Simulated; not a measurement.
# PC, LC-ωPBE: a self-consistent calculation at fixed positions

Program: an electronic-structure code (development build), plane waves with its own PAW datasets. The system is an isolated atom, molecule or cluster in a periodic box.

## Input

Lengths are in Å, energies in eV and positions fractional. Keys for the starting density, mixing and convergence are left out.

```yaml
crystal:
  lattice:
    - [10.974969, 0.0, 0.0]
    - [0.0, 11.03431, 0.0]
    - [0.0, 0.0, 10.481932]
  atoms:
    - { symbol: P, position: [0.457795362, 0.437878599, 0.538029429], spin: 0.5 }
    - { symbol: C, position: [0.542204638, 0.562121401, 0.461970571], spin: 0.5 }
kpoints:
  mp_grid: { grid: [1, 1, 1], shift: [0, 0, 0] }
magnetization:
  spin_polarized: true
scf:
  occupations: { method: fermi_dirac }
hamiltonian:
  pseudopotentials: { kind: paw }
  xc: lc_wpbe
basis:
  ecutwfc: 420
```

## Result

- Free energy: -1001.1241 eV per cell, -500.5620 eV per atom (its zero depends on the PAW datasets)
- Energy extrapolated to zero smearing: -1001.1241 eV per cell
- Valence electrons: 9
- k-points at the start of the run: 1
- Spin: collinear
- Total spin moment of the cell: about 1.0 μB

Electrons near each atom are the smooth valence density's integral over a sphere (radii in Å: P 1.39, C 1.06). The spheres may overlap, only waves up to 11 Å⁻¹ are summed, and the values aren't ionic charges. The spin moments are the program's own, from other spheres that don't overlap.

| Atom | Electrons | Spin moment, μB |
|---|---|---|
| P 1 | 4.20 | -0.24 |
| C 2 | 3.23 | 1.12 |

Long-wave Fourier components of the smooth valence density, as its integral over the cell times exp(-iG·r), in electrons:

| h k l | d, Å | Re | Im |
|---|---|---|---|
| 0 1 0 | 11.034 | -7.82 | -0.24 |
| 1 0 0 | 10.975 | -8.13 | -0.17 |
| 0 0 1 | 10.482 | -8.12 | 0.15 |
| 1 1 0 | 7.781 | 6.34 | 0.29 |
| 1 -1 0 | 7.781 | 7.79 | -0.06 |
| 0 1 1 | 7.600 | 7.71 | 0.07 |
| 0 1 -1 | 7.600 | 6.42 | 0.27 |
| 1 0 1 | 7.580 | 7.78 | 0.01 |
| 1 0 -1 | 7.580 | 6.90 | 0.23 |
| 1 1 1 | 6.248 | -6.71 | -0.14 |
| 1 1 -1 | 6.248 | -4.76 | -0.25 |
| 1 -1 1 | 6.248 | -6.84 | 0.12 |
| 1 -1 -1 | 6.248 | -7.24 | -0.04 |
| 0 2 0 | 5.517 | 5.02 | 0.15 |

This state isn't known to be the ground state.
